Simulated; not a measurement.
# Yb2Si2K2S8, RPBE: a self-consistent calculation at fixed positions

Program: an electronic-structure code (development build), plane waves with its own PAW datasets. The cell is a known structure type with other elements put in, then strained and with its atoms displaced. It was generated, and needn't be a real material.

## Input

Lengths are in Å, energies in eV and positions fractional. Keys for the starting density, mixing and convergence are left out.

```yaml
crystal:
  lattice:
    - [6.240999, 0.049288, -0.027511]
    - [0.050485, 6.375048, 0.092447]
    - [-2.582261, 0.094417, 8.002128]
  atoms:
    - { symbol: Yb, position: [0.32605, 0.230488, 0.454541] }
    - { symbol: Yb, position: [0.723085, 0.656145, 0.550569] }
    - { symbol: Si, position: [0.720138, 0.175147, 0.310849] }
    - { symbol: Si, position: [0.276892, 0.674025, 0.681295] }
    - { symbol: K, position: [0.246711, 0.213328, 0.944779] }
    - { symbol: K, position: [0.747014, 0.678674, 0.067009] }
    - { symbol: S, position: [0.50773, 0.972764, 0.707709] }
    - { symbol: S, position: [0.504276, 0.446685, 0.274244] }
    - { symbol: S, position: [0.528046, 0.417333, 0.723508] }
    - { symbol: S, position: [0.501249, 0.973742, 0.251651] }
    - { symbol: S, position: [0.892915, 0.1994, 0.156801] }
    - { symbol: S, position: [0.075247, 0.709876, 0.834347] }
    - { symbol: S, position: [0.075734, 0.630628, 0.409049] }
    - { symbol: S, position: [0.935334, 0.126723, 0.558222] }
kpoints:
  mp_grid: { grid: [3, 3, 3], shift: [0.5, 0.5, 0.0] }
magnetization:
  spin_polarized: false
scf:
  occupations: { method: fermi_dirac }
  lower_state_search: "off"
hamiltonian:
  pseudopotentials: { kind: paw }
  xc: rpbe
basis:
  ecutwfc: 420
```

## Result

- Free energy: -39234.6277 eV per cell, -2802.4734 eV per atom (its zero depends on the PAW datasets)
- Energy extrapolated to zero smearing: -39234.3670 eV per cell
- Valence electrons: 122
- k-points at the start of the run: 14
- Spin: not polarised

Electrons near each atom are the smooth valence density's integral over a sphere (radii in Å: Yb 1.40, Si 1.40, K 1.40, S 1.32). The spheres may overlap, only waves up to 11 Å⁻¹ are summed, and the values aren't ionic charges.

| Atom | Electrons |
|---|---|
| Yb 1 | 22.10 |
| Yb 2 | 21.98 |
| Si 3 | 5.06 |
| Si 4 | 3.77 |
| K 5 | 7.86 |
| K 6 | 7.86 |
| S 7 | 5.35 |
| S 8 | 5.59 |
| S 9 | 5.53 |
| S 10 | 5.73 |
| S 11 | 5.59 |
| S 12 | 5.47 |
| S 13 | 5.35 |
| S 14 | 5.42 |

Long-wave Fourier components of the smooth valence density, as its integral over the cell times exp(-iG·r), in electrons:

| h k l | d, Å | Re | Im |
|---|---|---|---|
| 0 0 1 | 7.988 | -37.4 | -1.07 |
| 0 1 0 | 6.372 | -9.62 | -6.43 |
| 1 0 0 | 5.930 | -16.7 | 3.91 |
| 1 0 -1 | 5.684 | 12.0 | -3.31 |
| 0 1 1 | 5.053 | -6.77 | -0.62 |
| 0 1 -1 | 4.913 | 20.8 | 6.62 |
| 1 1 0 | 4.394 | -34.2 | -3.54 |
| 1 -1 0 | 4.290 | 34.7 | -20.3 |
| 1 1 -1 | 4.247 | 14.6 | -1.13 |
| 1 -1 -1 | 4.237 | -22.6 | 10.0 |
| 1 0 1 | 4.179 | 10.3 | 0.42 |
| 0 0 2 | 3.994 | 23.9 | -3.00 |
| 1 0 -2 | 3.928 | -26.4 | -0.79 |
| 1 1 1 | 3.547 | 20.2 | 1.21 |

This state isn't known to be the ground state.
